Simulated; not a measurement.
# Pr2Ni2Ge2H2, r2SCAN: a self-consistent calculation at fixed positions

Program: an electronic-structure code (development build), plane waves with its own PAW datasets. The cell is a known structure type with other elements put in, at an estimated volume. It was generated, and needn't be a real material.

## Input

Lengths are in Å, energies in eV and positions fractional. Keys for the starting density, mixing and convergence are left out.

```yaml
crystal:
  lattice:
    - [4.15437768, 0.0, 0.0]
    - [0.0, 4.15437768, 0.0]
    - [0.0, 0.0, 8.05706302]
  atoms:
    - { symbol: Pr, position: [0.25, 0.25, 0.1507], spin: 2.0 }
    - { symbol: Pr, position: [0.75, 0.75, 0.8493], spin: 2.0 }
    - { symbol: Ni, position: [0.75, 0.25, 0.5], spin: 2.0 }
    - { symbol: Ni, position: [0.25, 0.75, 0.5], spin: 2.0 }
    - { symbol: Ge, position: [0.25, 0.25, 0.6605] }
    - { symbol: Ge, position: [0.75, 0.75, 0.3395] }
    - { symbol: H, position: [0.75, 0.25, 0.0] }
    - { symbol: H, position: [0.25, 0.75, 0.0] }
kpoints:
  mp_grid: { grid: [4, 4, 3], shift: [0.0, 0.0, 0.5] }
magnetization:
  spin_polarized: true
scf:
  occupations: { method: cold, width: 0.0114 }
hamiltonian:
  pseudopotentials: { kind: paw }
  xc: r2scan
basis:
  ecutwfc: 500
```

## Result

- Free energy: -34230.9423 eV per cell, -4278.8678 eV per atom (its zero depends on the PAW datasets)
- Energy extrapolated to zero smearing: -34230.9423 eV per cell
- Valence electrons: 92
- k-points at the start of the run: 26 (the crystal's symmetry wasn't imposed)
- Spin: collinear
- Total spin moment of the cell: about 5.8 μB

Electrons near each atom are the smooth valence density's integral over a sphere (radii in Å: Pr 1.40, Ni 1.38, Ge 1.40, H 0.66). The spheres may overlap, only waves up to 11 Å⁻¹ are summed, and the values aren't ionic charges. The spin moments are the program's own, from other spheres that don't overlap.

| Atom | Electrons | Spin moment, μB |
|---|---|---|
| Pr 1 | 10.35 | 2.12 |
| Pr 2 | 10.35 | 2.12 |
| Ni 3 | 17.63 | 0.52 |
| Ni 4 | 17.63 | 0.52 |
| Ge 5 | 13.07 | 0.01 |
| Ge 6 | 13.07 | 0.01 |
| H 7 | 0.69 | 0.00 |
| H 8 | 0.69 | 0.00 |

Long-wave Fourier components of the smooth valence density, as its integral over the cell times exp(-iG·r), in electrons:

| h k l | d, Å | Re | Im |
|---|---|---|---|
| 0 0 1 | 8.057 | -33.4 | 0.00 |
| 0 0 2 | 4.029 | 17.6 | 0.00 |
| 0 1 1 | 3.692 | 6.60 | 0.00 |
| 0 1 -1 | 3.692 | -6.60 | 0.00 |
| 1 0 1 | 3.692 | 6.61 | 0.00 |
| 1 0 -1 | 3.692 | -6.61 | 0.00 |
| 1 1 0 | 2.938 | -1.54 | 0.00 |
| 1 -1 0 | 2.938 | 1.54 | 0.00 |
| 0 1 2 | 2.892 | -27.2 | 0.00 |
| 0 1 -2 | 2.892 | 27.2 | 0.00 |
| 1 0 2 | 2.892 | -27.1 | 0.00 |
| 1 0 -2 | 2.892 | 27.1 | 0.00 |
| 1 1 1 | 2.760 | -20.7 | 0.00 |
| 1 1 -1 | 2.760 | -20.7 | 0.00 |

A later search on this cell and these settings reached a state 1.6 meV per atom lower, so the state above isn't the ground state. An open f shell has many self-consistent states, and a run often ends in a higher one.
